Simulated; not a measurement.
# Na4Se2Sn7, a composed functional: a self-consistent calculation at fixed positions

Program: an electronic-structure code (development build), plane waves with its own PAW datasets. The cell is a crystal's, with a point defect. It was generated, and needn't be a real material.

## Input

Lengths are in Å, energies in eV and positions fractional. Keys for the starting density, mixing and convergence are left out.

```yaml
crystal:
  lattice:
    - [0.110895, 6.576019, -0.053939]
    - [9.129726, -3.130697, 0.127258]
    - [0.37125, 0.061001, -6.782558]
  atoms:
    - { symbol: Na, position: [0.198439, 0.602765, 0.19989] }
    - { symbol: Na, position: [0.614492, 0.397268, 0.29711] }
    - { symbol: Na, position: [0.816287, 0.401059, 0.790738] }
    - { symbol: Na, position: [0.380897, 0.60096, 0.694533] }
    - { symbol: Se, position: [0.76497, 0.003514, 0.741175] }
    - { symbol: Se, position: [0.208634, 0.99621, 0.235095] }
    - { symbol: Sn, position: [0.34713, 0.157037, 0.728536] }
    - { symbol: Sn, position: [0.782937, 0.152488, 0.229922] }
    - { symbol: Sn, position: [0.624894, 0.848159, 0.292307] }
    - { symbol: Sn, position: [0.822871, 0.680386, 0.01467] }
    - { symbol: Sn, position: [0.1358, 0.28597, 0.487047] }
    - { symbol: Sn, position: [0.186863, 0.3047, 0.958078] }
    - { symbol: Sn, position: [0.86444, 0.69679, 0.517749] }
kpoints:
  mp_grid: { grid: [3, 2, 3], shift: [0.5, 0.5, 0.0] }
magnetization:
  spin_polarized: false
scf:
  occupations: { method: fermi_dirac }
  lower_state_search: "off"
hamiltonian:
  pseudopotentials: { kind: paw }
  xc:
    exchange: { pbe: { weight: 1.0, kappa: 0.454, mu: 0.1674 } }
    correlation: lda
basis:
  ecutwfc: 420
```

## Result

- Free energy: -59108.4444 eV per cell, -4546.8034 eV per atom (its zero depends on the PAW datasets)
- Energy extrapolated to zero smearing: -59108.3019 eV per cell
- Valence electrons: 166
- k-points at the start of the run: 9
- Spin: not polarised

Electrons near each atom are the smooth valence density's integral over a sphere (radii in Å: Na 1.40, Se 1.40, Sn 1.40). The spheres may overlap, only waves up to 11 Å⁻¹ are summed, and the values aren't ionic charges.

| Atom | Electrons |
|---|---|
| Na 1 | 8.26 |
| Na 2 | 8.29 |
| Na 3 | 8.28 |
| Na 4 | 8.22 |
| Se 5 | 14.70 |
| Se 6 | 14.70 |
| Sn 7 | 12.28 |
| Sn 8 | 12.18 |
| Sn 9 | 12.19 |
| Sn 10 | 12.15 |
| Sn 11 | 12.27 |
| Sn 12 | 12.31 |
| Sn 13 | 12.16 |

Long-wave Fourier components of the smooth valence density, as its integral over the cell times exp(-iG·r), in electrons:

| h k l | d, Å | Re | Im |
|---|---|---|---|
| 0 1 0 | 9.173 | 8.28 | -11.6 |
| 0 0 1 | 6.785 | -3.67 | -9.40 |
| 1 0 0 | 6.254 | 11.9 | 10.1 |
| 1 -1 0 | 6.123 | 21.5 | 8.27 |
| 0 1 1 | 5.572 | 8.56 | -9.58 |
| 0 1 -1 | 5.346 | -14.6 | 5.59 |
| 1 0 1 | 4.670 | 1.37 | -2.91 |
| 0 2 0 | 4.587 | -8.95 | -13.2 |
| 1 1 0 | 4.553 | -28.2 | 1.79 |
| 1 -1 1 | 4.548 | -9.14 | 5.15 |
| 1 -1 -1 | 4.544 | 2.29 | -11.5 |
| 1 0 -1 | 4.530 | 4.97 | -0.17 |
| 1 -2 0 | 4.405 | -5.57 | 5.50 |
| 0 2 1 | 3.879 | 12.7 | -0.35 |

This state isn't known to be the ground state.
